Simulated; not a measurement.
# Cs2Ni2Cl6, r2SCAN +U: a self-consistent calculation at fixed positions

Program: an electronic-structure code (development build), plane waves with its own PAW datasets. The cell is a slab in vacuum. It was generated, and needn't be a real material.

## Input

Lengths are in Å, energies in eV and positions fractional. Keys for the starting density, mixing and convergence are left out.

```yaml
crystal:
  lattice:
    - [7.153492, 0.0, 0.0]
    - [-3.873049, -6.352872, 0.0]
    - [0.0, 0.0, 17.29474]
  atoms:
    - { symbol: Cs, position: [0.660861, 0.32478, 0.130038], spin: 0.0 }
    - { symbol: Cs, position: [0.327949, 0.64275, 0.290101], spin: 0.0 }
    - { symbol: Ni, position: [0.014157, 0.9979, 0.203062], spin: 2.0 }
    - { symbol: Ni, position: [0.007429, 1.4e-05, 0.032912], spin: 2.0 }
    - { symbol: Cl, position: [0.304455, 0.128489, 0.289983], spin: 0.0 }
    - { symbol: Cl, position: [0.169918, 0.843082, 0.131232], spin: 0.0 }
    - { symbol: Cl, position: [0.819964, 0.653939, 0.292078], spin: 0.0 }
    - { symbol: Cl, position: [0.691755, 0.827781, 0.124165], spin: 0.0 }
    - { symbol: Cl, position: [0.844383, 0.133913, 0.289492], spin: 0.0 }
    - { symbol: Cl, position: [0.163902, 0.291044, 0.123963], spin: 0.0 }
kpoints:
  mp_grid: { grid: [3, 3, 1], shift: [0.5, 0.0, 0.0] }
magnetization:
  spin_polarized: true
scf:
  occupations: { method: gaussian, width: 0.1153 }
hamiltonian:
  pseudopotentials: { kind: paw }
  xc: r2scan
  hubbard:
    projectors: all-electron-ortho-atomic
    sites: [{ species: Ni, l: d, u: 3.74, j: 0.69 }]
basis:
  ecutwfc: 500
```

## Result

- Free energy: -29573.7948 eV per cell, -2957.3795 eV per atom (its zero depends on the PAW datasets)
- Energy extrapolated to zero smearing: -29573.7610 eV per cell
- Valence electrons: 96
- k-points at the start of the run: 5
- Spin: collinear
- Total spin moment of the cell: about 2.9 μB

Electrons near each atom are the smooth valence density's integral over a sphere (radii in Å: Cs 1.40, Ni 1.38, Cl 1.28). The spheres may overlap, only waves up to 11 Å⁻¹ are summed, and the values aren't ionic charges. The spin moments are the program's own, from other spheres that don't overlap.

| Atom | Electrons | Spin moment, μB |
|---|---|---|
| Cs 1 | 6.67 | 0.00 |
| Cs 2 | 6.68 | 0.00 |
| Ni 3 | 17.27 | 1.67 |
| Ni 4 | 16.84 | 1.32 |
| Cl 5 | 6.19 | -0.08 |
| Cl 6 | 6.23 | 0.06 |
| Cl 7 | 6.13 | -0.13 |
| Cl 8 | 6.22 | 0.05 |
| Cl 9 | 6.17 | -0.07 |
| Cl 10 | 6.26 | 0.06 |

Long-wave Fourier components of the smooth valence density, as its integral over the cell times exp(-iG·r), in electrons:

| h k l | d, Å | Re | Im |
|---|---|---|---|
| 0 0 1 | 17.295 | 35.3 | -70.3 |
| 0 0 2 | 8.647 | -23.4 | -30.4 |
| 1 -1 0 | 6.356 | 36.5 | -3.34 |
| 0 1 0 | 6.353 | 35.3 | 0.09 |
| 1 0 0 | 6.108 | 33.9 | -2.36 |
| 1 -1 1 | 5.966 | 19.3 | -24.3 |
| 1 -1 -1 | 5.966 | 24.1 | 19.3 |
| 0 1 1 | 5.963 | 22.1 | -22.1 |
| 0 1 -1 | 5.963 | 21.3 | 19.8 |
| 0 0 3 | 5.765 | -0.39 | 1.81 |
| 1 0 1 | 5.759 | 18.7 | -20.6 |
| 1 0 -1 | 5.759 | 22.4 | 19.4 |
| 1 -1 2 | 5.121 | -2.80 | -15.7 |
| 1 -1 -2 | 5.121 | 3.76 | 17.0 |

A later search on this cell and these settings reached a state 2.5 meV per atom lower, so the state above isn't the ground state.
